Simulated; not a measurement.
# Cd2Er4S8, r2SCAN: a self-consistent calculation at fixed positions

Program: an electronic-structure code (development build), plane waves with its own PAW datasets. The cell matches entry 1525393 of the Crystallography Open Database, at 1.012 times its volume per atom.

## Input

Lengths are in Å, energies in eV and positions fractional. Keys for the starting density, mixing and convergence are left out.

```yaml
crystal:
  lattice:
    - [0.0, 5.572273, 5.572273]
    - [5.572273, 0.0, 5.572273]
    - [5.572273, 5.572273, 0.0]
  atoms:
    - { symbol: Cd, position: [0.125, 0.125, 0.125] }
    - { symbol: Cd, position: [0.875, 0.875, 0.875] }
    - { symbol: Er, position: [0.5, 0.5, 0.5] }
    - { symbol: Er, position: [0.0, 0.5, 0.5] }
    - { symbol: Er, position: [0.5, 0.5, 0.0] }
    - { symbol: Er, position: [0.5, 0.0, 0.5] }
    - { symbol: S, position: [0.2591, 0.2591, 0.2591] }
    - { symbol: S, position: [0.2773, 0.7409, 0.7409] }
    - { symbol: S, position: [0.2591, 0.2591, 0.7227] }
    - { symbol: S, position: [0.7409, 0.2773, 0.7409] }
    - { symbol: S, position: [0.7227, 0.2591, 0.2591] }
    - { symbol: S, position: [0.7409, 0.7409, 0.7409] }
    - { symbol: S, position: [0.2591, 0.7227, 0.2591] }
    - { symbol: S, position: [0.7409, 0.7409, 0.2773] }
kpoints:
  mp_grid: { grid: [3, 3, 3], shift: [0.0, 0.0, 0.0] }
magnetization:
  spin_polarized: false
scf:
  occupations: { method: fermi_dirac }
hamiltonian:
  pseudopotentials: { kind: paw }
  xc: r2scan
basis:
  ecutwfc: 500
```

## Result

- Free energy: -72193.6346 eV per cell, -5156.6882 eV per atom (its zero depends on the PAW datasets)
- Energy extrapolated to zero smearing: -72192.9296 eV per cell
- Valence electrons: 176
- k-points at the start of the run: 14 (the crystal's symmetry wasn't imposed)
- Spin: not polarised

Electrons near each atom are the smooth valence density's integral over a sphere (radii in Å: Cd 1.40, Er 1.40, S 1.32). The spheres may overlap, only waves up to 11 Å⁻¹ are summed, and the values aren't ionic charges.

| Atom | Electrons |
|---|---|
| Cd 1 | 18.62 |
| Cd 2 | 18.62 |
| Er 3 | 19.96 |
| Er 4 | 19.96 |
| Er 5 | 19.97 |
| Er 6 | 19.96 |
| S 7 | 5.42 |
| S 8 | 5.42 |
| S 9 | 5.42 |
| S 10 | 5.42 |
| S 11 | 5.42 |
| S 12 | 5.42 |
| S 13 | 5.42 |
| S 14 | 5.42 |

Long-wave Fourier components of the smooth valence density, as its integral over the cell times exp(-iG·r), in electrons:

| h k l | d, Å | Re | Im |
|---|---|---|---|
| 0 0 1 | 6.434 | -17.2 | 0.00 |
| 0 1 0 | 6.434 | -17.2 | 0.00 |
| 1 0 0 | 6.434 | -17.2 | 0.00 |
| 1 1 1 | 6.434 | 17.2 | 0.00 |
| 0 1 -1 | 3.940 | 31.4 | 0.00 |
| 1 0 -1 | 3.940 | 31.4 | 0.00 |
| 1 1 2 | 3.940 | -31.4 | 0.00 |
| 1 2 1 | 3.940 | -31.4 | 0.00 |
| 1 -1 0 | 3.940 | 31.4 | 0.00 |
| 2 1 1 | 3.940 | -31.4 | 0.00 |
| 0 1 2 | 3.360 | -50.5 | 0.00 |
| 0 2 1 | 3.360 | -50.5 | 0.00 |
| 1 0 2 | 3.360 | -50.5 | 0.00 |
| 1 1 -1 | 3.360 | 50.5 | 0.00 |

This state isn't known to be the ground state.
